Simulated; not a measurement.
# Rh2O6La2, PBEsol: a self-consistent calculation at fixed positions

Program: an electronic-structure code (development build), plane waves with its own PAW datasets. The cell is a known structure type with other elements put in, at an estimated volume. It was generated, and needn't be a real material.

## Input

Lengths are in Å, energies in eV and positions fractional. Keys for the starting density, mixing and convergence are left out.

```yaml
crystal:
  lattice:
    - [4.0773589, 0.0, 0.0]
    - [0.0, 4.0773589, 0.0]
    - [0.0, 0.0, 8.15471781]
  atoms:
    - { symbol: Rh, position: [0.0, 0.0, 0.0], spin: 4.0 }
    - { symbol: Rh, position: [0.0, 0.0, 0.5], spin: 4.0 }
    - { symbol: O, position: [0.5, 0.0, 0.0] }
    - { symbol: O, position: [0.5, 0.0, 0.5] }
    - { symbol: O, position: [0.0, 0.5, 0.0] }
    - { symbol: O, position: [0.0, 0.5, 0.5] }
    - { symbol: O, position: [0.0, 0.0, 0.25] }
    - { symbol: O, position: [0.0, 0.0, 0.75] }
    - { symbol: La, position: [0.5, 0.5, 0.25] }
    - { symbol: La, position: [0.5, 0.5, 0.75] }
kpoints:
  mp_grid: { grid: [5, 5, 3], shift: [0.0, 0.0, 0.0] }
magnetization:
  spin_polarized: true
scf:
  occupations: { method: gaussian, width: 0.0143 }
hamiltonian:
  pseudopotentials: { kind: paw }
  xc: pbesol
basis:
  ecutwfc: 420
```

## Result

- Free energy: -28368.6603 eV per cell, -2836.8660 eV per atom (its zero depends on the PAW datasets)
- Energy extrapolated to zero smearing: -28368.6601 eV per cell
- Valence electrons: 92
- k-points at the start of the run: 12
- Spin: collinear
- Total spin moment of the cell: about -0.6 μB

Electrons near each atom are the smooth valence density's integral over a sphere (radii in Å: Rh 1.40, O 0.95, La 1.40). The spheres may overlap, only waves up to 11 Å⁻¹ are summed, and the values aren't ionic charges. The spin moments are the program's own, from other spheres that don't overlap.

| Atom | Electrons | Spin moment, μB |
|---|---|---|
| Rh 1 | 16.66 | -0.20 |
| Rh 2 | 16.66 | -0.20 |
| O 3 | 5.61 | -0.02 |
| O 4 | 5.61 | -0.02 |
| O 5 | 5.61 | -0.02 |
| O 6 | 5.61 | -0.02 |
| O 7 | 5.61 | -0.02 |
| O 8 | 5.61 | -0.02 |
| La 9 | 8.00 | 0.00 |
| La 10 | 8.00 | 0.00 |

Long-wave Fourier components of the smooth valence density, as the integral over the cell of the density times exp(-iG·r), in electrons:

| h k l | d, Å | Re | Im |
|---|---|---|---|
| 0 0 2 | 4.077 | 24.1 | 0.00 |
| 0 1 0 | 4.077 | 24.1 | 0.00 |
| 1 0 0 | 4.077 | 24.1 | 0.00 |
| 0 1 2 | 2.883 | 19.1 | 0.00 |
| 0 1 -2 | 2.883 | 19.1 | 0.00 |
| 1 0 2 | 2.883 | 19.1 | 0.00 |
| 1 0 -2 | 2.883 | 19.1 | 0.00 |
| 1 1 0 | 2.883 | 19.1 | 0.00 |
| 1 -1 0 | 2.883 | 19.1 | 0.00 |
| 1 1 2 | 2.354 | -9.96 | 0.00 |
| 1 1 -2 | 2.354 | -9.96 | 0.00 |
| 1 -1 2 | 2.354 | -9.96 | 0.00 |
| 1 -1 -2 | 2.354 | -9.96 | 0.00 |
| 0 0 4 | 2.039 | 35.0 | 0.00 |

This state isn't known to be the ground state.
